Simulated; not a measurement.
# Ti2Rh6, PBEsol +U with spin-orbit coupling: a self-consistent calculation at fixed positions

Program: an electronic-structure code (development build), plane waves with its own PAW datasets. The cell is a known structure type with other elements put in, at an estimated volume. It was generated, and needn't be a real material.

## Input

Lengths are in Å, energies in eV and positions fractional. Keys for the starting density, mixing and convergence are left out.

```yaml
crystal:
  lattice:
    - [3.873826, 0.0, 3.873826]
    - [0.0, 3.873826, 0.0]
    - [3.873826, 0.0, -3.873826]
  atoms:
    - { symbol: Ti, position: [0.0, 0.0, 0.0], spin: 1, spin_axis: [0.70711, 0.0, -0.70711] }
    - { symbol: Ti, position: [0.5, 0.0, 0.5], spin: 1, spin_axis: [0.70711, 0.0, -0.70711] }
    - { symbol: Rh, position: [0.25, 0.5, 0.75], spin: 1, spin_axis: [0.70711, 0.0, -0.70711] }
    - { symbol: Rh, position: [0.75, 0.5, 0.25], spin: 1, spin_axis: [0.70711, 0.0, -0.70711] }
    - { symbol: Rh, position: [0.0, 0.0, 0.5], spin: 1, spin_axis: [0.70711, 0.0, -0.70711] }
    - { symbol: Rh, position: [0.5, 0.0, 0.0], spin: 1, spin_axis: [0.70711, 0.0, -0.70711] }
    - { symbol: Rh, position: [0.25, 0.5, 0.25], spin: 1, spin_axis: [0.70711, 0.0, -0.70711] }
    - { symbol: Rh, position: [0.75, 0.5, 0.75], spin: 1, spin_axis: [0.70711, 0.0, -0.70711] }
kpoints:
  mp_grid: { grid: [4, 5, 4], shift: [0.5, 0.5, 0.5] }
magnetization:
  noncollinear: true
  spin_orbit: true
scf:
  occupations: { method: fermi_dirac }
hamiltonian:
  pseudopotentials: { kind: paw_fr }
  xc: pbesol
  hubbard:
    projectors: all-electron-ortho-atomic
    sites:
      - { species: Rh, l: d, u_eff: 0.66 }
      - { species: Ti, l: d, u_eff: 1.7 }
basis:
  ecutwfc: 420
```

## Result

- Free energy: -42989.8244 eV per cell, -5373.7281 eV per atom (its zero depends on the PAW datasets)
- Energy extrapolated to zero smearing: -42989.7046 eV per cell
- Valence electrons: 126
- k-points at the start of the run: 12
- Spin: spinor wavefunctions, with every site's spin moment under 0.01 μB

Electrons near each atom are the smooth valence density's integral over a sphere (radii in Å: Ti 1.40, Rh 1.40). The spheres may overlap, only waves up to 11 Å⁻¹ are summed, and the values aren't ionic charges.

| Atom | Electrons |
|---|---|
| Ti 1 | 10.98 |
| Ti 2 | 10.98 |
| Rh 3 | 16.39 |
| Rh 4 | 16.39 |
| Rh 5 | 16.39 |
| Rh 6 | 16.39 |
| Rh 7 | 16.39 |
| Rh 8 | 16.39 |

Eigenvalues of the Hubbard occupation matrices (spin and orbital together):

- Ti 1 3d: 0.24 0.24 0.24 0.24 0.28 0.28 0.30 0.30 0.30 0.30
- Ti 2 3d: 0.24 0.24 0.24 0.24 0.28 0.28 0.30 0.30 0.30 0.30
- Rh 3 4d: 0.76 0.76 0.77 0.77 0.82 0.82 0.88 0.88 0.90 0.90
- Rh 4 4d: 0.76 0.76 0.77 0.77 0.82 0.82 0.88 0.88 0.90 0.90
- Rh 5 4d: 0.76 0.76 0.77 0.77 0.82 0.82 0.88 0.88 0.90 0.90
- Rh 6 4d: 0.76 0.76 0.77 0.77 0.82 0.82 0.88 0.88 0.90 0.90
- Rh 7 4d: 0.76 0.76 0.77 0.77 0.82 0.82 0.88 0.88 0.90 0.90
- Rh 8 4d: 0.76 0.76 0.77 0.77 0.82 0.82 0.88 0.88 0.90 0.90

Long-wave Fourier components of the smooth valence density, as its integral over the cell times exp(-iG·r), in electrons:

| h k l | d, Å | Re | Im |
|---|---|---|---|
| 1 0 1 | 3.874 | -8.25 | 0.00 |
| 0 1 0 | 3.874 | -8.25 | 0.00 |
| 1 0 -1 | 3.874 | -8.25 | 0.00 |
| 0 0 2 | 2.739 | -6.34 | 0.00 |
| 1 1 1 | 2.739 | -6.35 | 0.00 |
| 1 1 -1 | 2.739 | -6.35 | 0.00 |
| 1 -1 1 | 2.739 | -6.35 | 0.00 |
| 1 -1 -1 | 2.739 | -6.35 | 0.00 |
| 2 0 0 | 2.739 | -6.34 | 0.00 |
| 0 1 2 | 2.237 | 57.4 | 0.00 |
| 0 1 -2 | 2.237 | 57.4 | 0.00 |
| 2 1 0 | 2.237 | 57.4 | 0.00 |
| 2 -1 0 | 2.237 | 57.4 | 0.00 |
| 2 0 2 | 1.937 | 46.9 | 0.00 |

This state isn't known to be the ground state.
